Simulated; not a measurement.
# Pd2SmAl3, PBE: a self-consistent calculation at fixed positions

Program: an electronic-structure code (development build), plane waves with its own PAW datasets. The cell is strained, with displaced atoms. It was generated, and needn't be a real material.

## Input

Lengths are in Å, energies in eV and positions fractional. Keys for the starting density, mixing and convergence are left out.

```yaml
crystal:
  lattice:
    - [2.604243, 4.537675, -0.034946]
    - [-2.600148, 4.535311, 0.009703]
    - [-0.03464, -0.011307, 4.061696]
  atoms:
    - { symbol: Pd, position: [0.326581, 0.339182, 0.02864], spin: 1.0 }
    - { symbol: Pd, position: [0.690905, 0.673961, 0.006125], spin: 1.0 }
    - { symbol: Sm, position: [0.013042, 0.982947, 0.991048], spin: 5.0 }
    - { symbol: Al, position: [0.498892, 0.520939, 0.513354] }
    - { symbol: Al, position: [0.498776, 0.991535, 0.534557] }
    - { symbol: Al, position: [0.976103, 0.522616, 0.493297] }
kpoints:
  mp_grid: { grid: [4, 4, 5], shift: [0.5, 0.5, 0.5] }
magnetization:
  spin_polarized: true
scf:
  occupations: { method: fermi_dirac }
hamiltonian:
  pseudopotentials: { kind: paw }
  xc: pbe
basis:
  ecutwfc: 420
```

## Result

- Free energy: -23806.1959 eV per cell, -3967.6993 eV per atom (its zero depends on the PAW datasets)
- Energy extrapolated to zero smearing: -23806.0567 eV per cell
- Valence electrons: 61
- k-points at the start of the run: 40
- Spin: collinear
- Total spin moment of the cell: about 5.6 μB

Electrons near each atom are the smooth valence density's integral over a sphere (radii in Å: Pd 1.40, Sm 1.40, Al 1.40). The spheres may overlap, only waves up to 11 Å⁻¹ are summed, and the values aren't ionic charges. The spin moments are the program's own, from other spheres that don't overlap.

| Atom | Electrons | Spin moment, μB |
|---|---|---|
| Pd 1 | 17.63 | -0.01 |
| Pd 2 | 17.79 | -0.01 |
| Sm 3 | 13.85 | 5.39 |
| Al 4 | 2.54 | -0.01 |
| Al 5 | 2.64 | 0.00 |
| Al 6 | 2.73 | 0.00 |

Long-wave Fourier components of the smooth valence density, as its integral over the cell times exp(-iG·r), in electrons:

| h k l | d, Å | Re | Im |
|---|---|---|---|
| 1 1 0 | 4.536 | -6.85 | 1.65 |
| 1 0 0 | 4.516 | -1.88 | -0.10 |
| 0 1 0 | 4.512 | -4.30 | 2.40 |
| 0 0 1 | 4.061 | 35.3 | -2.12 |
| 1 0 -1 | 3.046 | 1.14 | -1.56 |
| 0 1 1 | 3.037 | -3.72 | 3.28 |
| 1 1 -1 | 3.034 | -5.76 | -0.27 |
| 1 1 1 | 3.018 | -2.77 | 3.33 |
| 0 1 -1 | 3.001 | -0.81 | -0.58 |
| 1 0 1 | 2.994 | -1.73 | 1.31 |
| 2 1 0 | 2.616 | 27.2 | -3.48 |
| 1 2 0 | 2.614 | 27.5 | -1.84 |
| 1 -1 0 | 2.602 | 27.5 | -1.70 |
| 2 2 0 | 2.268 | 0.79 | 1.35 |

This state isn't known to be the ground state. An open f shell has many self-consistent states, and a run often ends in a higher one.
